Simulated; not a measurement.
# FPr3, a composed functional: a self-consistent calculation at fixed positions

Program: an electronic-structure code (development build), plane waves with its own PAW datasets. The cell is a known structure type with other elements put in, at an estimated volume. It was generated, and needn't be a real material.

## Input

Lengths are in Å, energies in eV and positions fractional. Keys for the starting density, mixing and convergence are left out.

```yaml
crystal:
  lattice:
    - [4.780875, 0.0, 0.0]
    - [0.0, 4.780875, 0.0]
    - [0.0, 0.0, 4.780875]
  atoms:
    - { symbol: F, position: [0.0, 0.0, 0.0] }
    - { symbol: Pr, position: [0.0, 0.5, 0.5] }
    - { symbol: Pr, position: [0.5, 0.0, 0.5] }
    - { symbol: Pr, position: [0.5, 0.5, 0.0] }
kpoints:
  mp_grid: { grid: [4, 4, 4], shift: [0.5, 0.5, 0.5] }
magnetization:
  spin_polarized: false
scf:
  occupations: { method: fermi_dirac }
  lower_state_search: "off"
hamiltonian:
  pseudopotentials: { kind: paw }
  xc: { exchange: { rpw86: 0.64, pbe: 0.36 }, correlation: vwn5 }
basis:
  ecutwfc: 420
```

## Result

- Free energy: -21940.4767 eV per cell, -5485.1192 eV per atom (its zero depends on the PAW datasets)
- Energy extrapolated to zero smearing: -21940.0256 eV per cell
- Valence electrons: 46
- k-points at the start of the run: 4
- Spin: not polarised

Electrons near each atom are the smooth valence density's integral over a sphere (radii in Å: F 0.96, Pr 1.40). The spheres may overlap, only waves up to 11 Å⁻¹ are summed, and the values aren't ionic charges.

| Atom | Electrons |
|---|---|
| F 1 | 6.61 |
| Pr 2 | 10.64 |
| Pr 3 | 10.64 |
| Pr 4 | 10.64 |

Long-wave Fourier components of the smooth valence density, as its integral over the cell times exp(-iG·r), in electrons:

| h k l | d, Å | Re | Im |
|---|---|---|---|
| 0 0 1 | 4.781 | -2.71 | 0.00 |
| 0 1 0 | 4.781 | -2.71 | 0.00 |
| 1 0 0 | 4.781 | -2.71 | 0.00 |
| 0 1 1 | 3.381 | -0.57 | 0.00 |
| 0 1 -1 | 3.381 | -0.57 | 0.00 |
| 1 0 1 | 3.381 | -0.57 | 0.00 |
| 1 0 -1 | 3.381 | -0.57 | 0.00 |
| 1 1 0 | 3.381 | -0.57 | 0.00 |
| 1 -1 0 | 3.381 | -0.57 | 0.00 |
| 1 1 1 | 2.760 | 20.2 | 0.00 |
| 1 1 -1 | 2.760 | 20.2 | 0.00 |
| 1 -1 1 | 2.760 | 20.2 | 0.00 |
| 1 -1 -1 | 2.760 | 20.2 | 0.00 |
| 0 0 2 | 2.390 | 16.2 | 0.00 |

This state isn't known to be the ground state.
